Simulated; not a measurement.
# Sn2Hf2O8, revPBE: a self-consistent calculation at fixed positions

Program: an electronic-structure code (development build), plane waves with its own PAW datasets. The cell is a known structure type with other elements put in, then strained and with its atoms displaced. It was generated, and needn't be a real material.

## Input

Lengths are in Å, energies in eV and positions fractional. Keys for the starting density, mixing and convergence are left out.

```yaml
crystal:
  lattice:
    - [0.014448, 4.964695, 0.080029]
    - [4.965583, 0.014448, 0.086061]
    - [2.397113, 2.40318, -5.276236]
  atoms:
    - { symbol: Sn, position: [0.995808, 0.99179, 0.9933] }
    - { symbol: Sn, position: [0.748965, 0.256667, 0.498004] }
    - { symbol: Hf, position: [0.499044, 0.498866, 0.004882] }
    - { symbol: Hf, position: [0.247379, 0.752902, 0.508716] }
    - { symbol: O, position: [0.266019, 0.344641, 0.842538] }
    - { symbol: O, position: [0.098946, 0.149735, 0.337711] }
    - { symbol: O, position: [0.922453, 0.816847, 0.830607] }
    - { symbol: O, position: [0.575319, 0.503658, 0.331718] }
    - { symbol: O, position: [0.501588, 0.898653, 0.665988] }
    - { symbol: O, position: [0.639454, 0.082684, 0.171194] }
    - { symbol: O, position: [0.842367, 0.425553, 0.667328] }
    - { symbol: O, position: [0.178718, 0.728635, 0.177294] }
kpoints:
  mp_grid: { grid: [4, 4, 4], shift: [0.0, 0.5, 0.5] }
magnetization:
  spin_polarized: false
scf:
  occupations: { method: cold, width: 0.0375 }
  lower_state_search: "off"
hamiltonian:
  pseudopotentials: { kind: paw }
  xc: revpbe
basis:
  ecutwfc: 420
```

## Result

- Free energy: -48075.2975 eV per cell, -4006.2748 eV per atom (its zero depends on the PAW datasets)
- Energy extrapolated to zero smearing: -48075.2975 eV per cell
- Valence electrons: 128
- k-points at the start of the run: 32
- Spin: not polarised

Electrons near each atom are the smooth valence density's integral over a sphere (radii in Å: Sn 1.40, Hf 1.40, O 0.95). The spheres may overlap, only waves up to 11 Å⁻¹ are summed, and the values aren't ionic charges.

| Atom | Electrons |
|---|---|
| Sn 1 | 13.92 |
| Sn 2 | 14.18 |
| Hf 3 | 23.98 |
| Hf 4 | 23.98 |
| O 5 | 5.83 |
| O 6 | 5.86 |
| O 7 | 6.00 |
| O 8 | 5.94 |
| O 9 | 5.86 |
| O 10 | 5.84 |
| O 11 | 5.92 |
| O 12 | 5.85 |

Long-wave Fourier components of the smooth valence density, as its integral over the cell times exp(-iG·r), in electrons:

| h k l | d, Å | Re | Im |
|---|---|---|---|
| 0 0 1 | 5.355 | -0.36 | 0.52 |
| 0 1 0 | 4.564 | -10.2 | 10.7 |
| 1 0 0 | 4.559 | -10.1 | -10.2 |
| 1 0 1 | 4.449 | -9.84 | 11.0 |
| 0 1 1 | 4.445 | -11.7 | -8.76 |
| 1 1 1 | 3.518 | -0.47 | 3.17 |
| 1 -1 0 | 3.501 | -0.17 | -1.94 |
| 1 1 0 | 3.006 | 49.8 | 1.07 |
| 0 1 -1 | 2.947 | -3.95 | -5.23 |
| 1 0 -1 | 2.943 | -5.66 | 2.66 |
| 1 -1 1 | 2.932 | 49.3 | -0.06 |
| 1 -1 -1 | 2.928 | 49.4 | 1.42 |
| 1 1 2 | 2.879 | 47.6 | -0.97 |
| 1 0 2 | 2.855 | -5.22 | -2.36 |

This state isn't known to be the ground state.
